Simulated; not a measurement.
# Se4Sr4K4, r2SCAN: a self-consistent calculation at fixed positions

Program: an electronic-structure code (development build), plane waves with its own PAW datasets. The cell is a known structure type with other elements put in, at an estimated volume. It was generated, and needn't be a real material.

## Input

Lengths are in Å, energies in eV and positions fractional. Keys for the starting density, mixing and convergence are left out.

```yaml
crystal:
  lattice:
    - [8.293908, 0.0, 0.0]
    - [0.0, 4.954949, 0.0]
    - [0.0, 0.0, 8.898747]
  atoms:
    - { symbol: Se, position: [0.2214, 0.25, 0.3956] }
    - { symbol: Se, position: [0.2786, 0.75, 0.8956] }
    - { symbol: Se, position: [0.7214, 0.25, 0.1044] }
    - { symbol: Se, position: [0.7786, 0.75, 0.6044] }
    - { symbol: Sr, position: [0.353, 0.25, 0.0757] }
    - { symbol: Sr, position: [0.147, 0.75, 0.5757] }
    - { symbol: Sr, position: [0.853, 0.25, 0.4243] }
    - { symbol: Sr, position: [0.647, 0.75, 0.9243] }
    - { symbol: K, position: [0.4867, 0.25, 0.6847] }
    - { symbol: K, position: [0.0133, 0.75, 0.1847] }
    - { symbol: K, position: [0.9867, 0.25, 0.8153] }
    - { symbol: K, position: [0.5133, 0.75, 0.3153] }
kpoints:
  mp_grid: { grid: [2, 4, 2], shift: [0.0, 0.0, 0.5] }
magnetization:
  spin_polarized: false
scf:
  occupations: { method: fermi_dirac }
  lower_state_search: "off"
hamiltonian:
  pseudopotentials: { kind: paw }
  xc: r2scan
basis:
  ecutwfc: 500
```

## Result

- Free energy: -42314.8204 eV per cell, -3526.2350 eV per atom (its zero depends on the PAW datasets)
- Energy extrapolated to zero smearing: -42314.6204 eV per cell
- Valence electrons: 140
- k-points at the start of the run: 6
- Spin: not polarised

Electrons near each atom are the smooth valence density's integral over a sphere (radii in Å: Se 1.40, Sr 1.40, K 1.40). The spheres may overlap, only waves up to 11 Å⁻¹ are summed, and the values aren't ionic charges.

| Atom | Electrons |
|---|---|
| Se 1 | 15.12 |
| Se 2 | 15.12 |
| Se 3 | 15.12 |
| Se 4 | 15.12 |
| Sr 5 | 8.14 |
| Sr 6 | 8.14 |
| Sr 7 | 8.14 |
| Sr 8 | 8.14 |
| K 9 | 7.88 |
| K 10 | 7.88 |
| K 11 | 7.88 |
| K 12 | 7.88 |

Long-wave Fourier components of the smooth valence density, as its integral over the cell times exp(-iG·r), in electrons:

| h k l | d, Å | Re | Im |
|---|---|---|---|
| 1 0 1 | 6.067 | -13.3 | 0.00 |
| 1 0 -1 | 6.067 | -13.3 | 0.00 |
| 0 0 2 | 4.449 | 11.3 | 0.00 |
| 0 1 1 | 4.329 | -20.5 | 0.00 |
| 0 1 -1 | 4.329 | 20.5 | 0.00 |
| 2 0 0 | 4.147 | -30.6 | 0.00 |
| 1 0 2 | 3.921 | 31.4 | 0.00 |
| 1 0 -2 | 3.921 | -31.4 | 0.00 |
| 1 1 1 | 3.838 | 23.4 | 0.00 |
| 1 1 -1 | 3.838 | 23.4 | 0.00 |
| 1 -1 1 | 3.838 | -23.4 | 0.00 |
| 1 -1 -1 | 3.838 | -23.4 | 0.00 |
| 2 0 1 | 3.759 | -4.15 | 0.00 |
| 2 0 -1 | 3.759 | 4.15 | 0.00 |

This state isn't known to be the ground state.
